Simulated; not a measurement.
# Cr3As3Ba3, HSE06: a self-consistent calculation at fixed positions

Program: an electronic-structure code (development build), plane waves with its own PAW datasets. The cell is a known structure type with other elements put in, at an estimated volume. It was generated, and needn't be a real material.

## Input

Lengths are in Å, energies in eV and positions fractional. Keys for the starting density, mixing and convergence are left out.

```yaml
crystal:
  lattice:
    - [7.588329, 0.0, 0.0]
    - [-3.794165, 6.571686, 0.0]
    - [0.0, 0.0, 3.900523]
  atoms:
    - { symbol: Cr, position: [0.2536, 0.0, 0.0] }
    - { symbol: Cr, position: [0.7464, 0.7464, 0.0] }
    - { symbol: Cr, position: [0.0, 0.2536, 0.0] }
    - { symbol: As, position: [0.3333, 0.6667, 0.0] }
    - { symbol: As, position: [0.6667, 0.3333, 0.0] }
    - { symbol: Ba, position: [0.5937, 0.0, 0.5] }
    - { symbol: Ba, position: [0.4063, 0.4063, 0.5] }
    - { symbol: Ba, position: [0.0, 0.5937, 0.5] }
    - { symbol: As, position: [0.0, 0.0, 0.5] }
kpoints:
  mp_grid: { grid: [2, 2, 3], shift: [0, 0, 0] }
magnetization:
  spin_polarized: false
scf:
  occupations: { method: methfessel_paxton, width: 0.1342 }
hamiltonian:
  pseudopotentials: { kind: paw }
  xc: hse06
basis:
  ecutwfc: 420
```

## Result

The hybrid ran on the mesh above. Its free energy and density were then corrected to a 3×3×5 mesh, by adding the change that a PBE run showed between the two meshes.

- Free energy: -42558.2673 eV per cell, -4728.6964 eV per atom (its zero depends on the PAW datasets)
- Valence electrons: 117
- k-points at the start of the run: 6
- Spin: not polarised

Electrons near each atom are the smooth valence density's integral over a sphere (radii in Å: Cr 1.40, As 1.40, Ba 1.40). The spheres may overlap, only waves up to 11 Å⁻¹ are summed, and the values aren't ionic charges.

| Atom | Electrons |
|---|---|
| Cr 1 | 12.99 |
| Cr 2 | 12.99 |
| Cr 3 | 12.99 |
| As 4 | 14.31 |
| As 5 | 14.31 |
| Ba 6 | 7.57 |
| Ba 7 | 7.57 |
| Ba 8 | 7.57 |
| As 9 | 14.21 |

Long-wave Fourier components of the smooth valence density, as its integral over the cell times exp(-iG·r), in electrons:

| h k l | d, Å | Re | Im |
|---|---|---|---|
| 1 -1 0 | 6.572 | 6.91 | 0.00 |
| 1 0 0 | 6.572 | 6.93 | 0.00 |
| 0 1 0 | 6.572 | 6.93 | 0.00 |
| 0 0 1 | 3.901 | 29.0 | 0.00 |
| 1 -2 0 | 3.794 | 17.4 | -11.5 |
| 2 -1 0 | 3.794 | 17.4 | 11.5 |
| 1 1 0 | 3.794 | 17.4 | -11.5 |
| 1 -1 1 | 3.354 | -9.28 | 0.00 |
| 1 -1 -1 | 3.354 | -9.28 | 0.00 |
| 0 1 1 | 3.354 | -9.27 | 0.00 |
| 0 1 -1 | 3.354 | -9.27 | 0.00 |
| 1 0 1 | 3.354 | -9.27 | 0.00 |
| 1 0 -1 | 3.354 | -9.27 | 0.00 |
| 2 -2 0 | 3.286 | -3.02 | 0.00 |

This state isn't known to be the ground state.
